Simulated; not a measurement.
# Ga2Ru2, PBE: a self-consistent calculation at fixed positions

Program: an electronic-structure code (development build), plane waves with its own PAW datasets. The cell is a slab in vacuum. It was generated, and needn't be a real material.

## Input

Lengths are in Å, energies in eV and positions fractional. Keys for the starting density, mixing and convergence are left out.

```yaml
crystal:
  lattice:
    - [2.987304, 0.0, 0.0]
    - [0.088936, 3.09182, 0.0]
    - [0.0, 0.0, 21.43301541]
  atoms:
    - { symbol: Ga, position: [0.008544, 0.002646, 0.39658442] }
    - { symbol: Ga, position: [0.002991, 0.974239, 0.53213063] }
    - { symbol: Ru, position: [0.472148, 0.50915, 0.46599412], spin: 2.0 }
    - { symbol: Ru, position: [0.461239, 0.478026, 0.60341558], spin: -2.0 }
kpoints:
  mp_grid: { grid: [6, 6, 1], shift: [0.5, 0.0, 0.0] }
magnetization:
  spin_polarized: true
scf:
  occupations: { method: cold, width: 0.0137 }
hamiltonian:
  pseudopotentials: { kind: paw }
  xc: pbe
efield:
  axis: 3
  dipole_correction: true
basis:
  ecutwfc: 420
```

## Result

- Free energy: -19321.5342 eV per cell, -4830.3835 eV per atom (its zero depends on the PAW datasets)
- Energy extrapolated to zero smearing: -19321.5342 eV per cell
- Valence electrons: 58
- k-points at the start of the run: 18
- Spin: collinear
- Total spin moment of the cell: about -1.3 μB

Electrons near each atom are the smooth valence density's integral over a sphere (radii in Å: Ga 1.40, Ru 1.40). The spheres may overlap, only waves up to 11 Å⁻¹ are summed, and the values aren't ionic charges. The spin moments are the program's own, from other spheres that don't overlap.

| Atom | Electrons | Spin moment, μB |
|---|---|---|
| Ga 1 | 12.05 | 0.01 |
| Ga 2 | 12.53 | 0.02 |
| Ru 3 | 15.37 | -0.14 |
| Ru 4 | 14.89 | -1.05 |

Long-wave Fourier components of the smooth valence density, as the integral over the cell of the density times exp(-iG·r), in electrons:

| h k l | d, Å | Re | Im |
|---|---|---|---|
| 0 0 1 | 21.433 | -50.9 | 1.02 |
| 0 0 2 | 10.716 | 33.0 | -1.26 |
| 0 0 3 | 7.144 | -11.8 | 0.48 |
| 0 0 4 | 5.358 | -4.50 | 0.86 |
| 0 0 5 | 4.287 | 11.3 | -1.97 |
| 0 0 6 | 3.572 | -8.74 | 2.19 |
| 0 1 0 | 3.092 | -1.43 | 0.58 |
| 0 0 7 | 3.062 | 1.06 | -1.45 |
| 0 1 1 | 3.060 | 1.76 | -8.22 |
| 0 1 -1 | 3.060 | 0.68 | 6.56 |
| 1 0 0 | 2.986 | -0.70 | -4.68 |
| 0 1 2 | 2.971 | -1.47 | 11.7 |
| 0 1 -2 | 2.971 | 0.07 | -8.75 |
| 1 0 1 | 2.958 | 1.33 | -3.04 |

This state isn't known to be the ground state.
